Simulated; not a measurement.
# Li4Al4O8, r2SCAN: a self-consistent calculation at fixed positions

Program: an electronic-structure code (development build), plane waves with its own PAW datasets. The cell is a slab in vacuum. It was generated, and needn't be a real material.

## Input

Lengths are in Å, energies in eV and positions fractional. Keys for the starting density, mixing and convergence are left out.

```yaml
crystal:
  lattice:
    - [2.864601, 0.0, 0.0]
    - [1.433264, -2.477317, 0.0]
    - [0.0, 0.0, 34.61949047]
  atoms:
    - { symbol: Li, position: [0.776483, 0.696905, 0.3361353] }
    - { symbol: Li, position: [0.372399, 0.304858, 0.48123569] }
    - { symbol: Li, position: [0.134053, 0.961183, 0.62046614] }
    - { symbol: Li, position: [0.695269, 0.737763, 0.75447357] }
    - { symbol: Al, position: [0.45124, 0.369785, 0.26351631] }
    - { symbol: Al, position: [0.04863, 0.060217, 0.40395163] }
    - { symbol: Al, position: [0.634979, 0.758941, 0.54789414] }
    - { symbol: Al, position: [0.343907, 0.461152, 0.6858719] }
    - { symbol: O, position: [0.061318, 0.061558, 0.30290173] }
    - { symbol: O, position: [0.767654, 0.563432, 0.43976106] }
    - { symbol: O, position: [0.30885, 0.411092, 0.57773547] }
    - { symbol: O, position: [0.080251, 0.149428, 0.71779741] }
    - { symbol: O, position: [0.647524, 0.802221, 0.24552643] }
    - { symbol: O, position: [0.360199, 0.269517, 0.37425881] }
    - { symbol: O, position: [0.227218, 0.038281, 0.51657525] }
    - { symbol: O, position: [0.852297, 0.585889, 0.66472304] }
kpoints:
  mp_grid: { grid: [7, 7, 1], shift: [0.0, 0.5, 0.0] }
magnetization:
  spin_polarized: false
scf:
  occupations: { method: fermi_dirac }
  lower_state_search: "off"
hamiltonian:
  pseudopotentials: { kind: paw }
  xc: r2scan
efield:
  axis: 3
  dipole_correction: true
basis:
  ecutwfc: 500
```

## Result

- Free energy: -7545.7890 eV per cell, -471.6118 eV per atom (its zero depends on the PAW datasets)
- Energy extrapolated to zero smearing: -7545.7416 eV per cell
- Valence electrons: 72
- k-points at the start of the run: 25
- Spin: not polarised

Electrons near each atom are the smooth valence density's integral over a sphere (radii in Å: Li 1.40, Al 1.40, O 0.95). The spheres may overlap, only waves up to 11 Å⁻¹ are summed, and the values aren't ionic charges.

| Atom | Electrons |
|---|---|
| Li 1 | 3.81 |
| Li 2 | 4.26 |
| Li 3 | 3.10 |
| Li 4 | 3.07 |
| Al 5 | 4.56 |
| Al 6 | 3.91 |
| Al 7 | 4.62 |
| Al 8 | 5.31 |
| O 9 | 5.70 |
| O 10 | 5.80 |
| O 11 | 5.85 |
| O 12 | 5.87 |
| O 13 | 6.01 |
| O 14 | 5.90 |
| O 15 | 6.00 |
| O 16 | 6.06 |

Long-wave Fourier components of the smooth valence density, as its integral over the cell times exp(-iG·r), in electrons:

| h k l | d, Å | Re | Im |
|---|---|---|---|
| 0 0 1 | 34.620 | -40.3 | -2.62 |
| 0 0 2 | 17.310 | -8.20 | -0.27 |
| 0 0 3 | 11.540 | 13.0 | 1.94 |
| 0 0 4 | 8.655 | 7.90 | 1.41 |
| 0 0 5 | 6.924 | -8.85 | -1.08 |
| 0 0 6 | 5.770 | -4.68 | -5.16 |
| 0 0 7 | 4.946 | 5.35 | 5.94 |
| 0 0 8 | 4.327 | 1.40 | 0.92 |
| 0 0 9 | 3.847 | 0.48 | -3.35 |
| 0 0 10 | 3.462 | -3.47 | -0.53 |
| 0 0 11 | 3.147 | -1.49 | 0.55 |
| 0 0 12 | 2.885 | 4.81 | 1.22 |
| 0 0 13 | 2.663 | -1.49 | 6.48 |
| 1 1 0 | 2.480 | -12.7 | -10.5 |

This state isn't known to be the ground state.
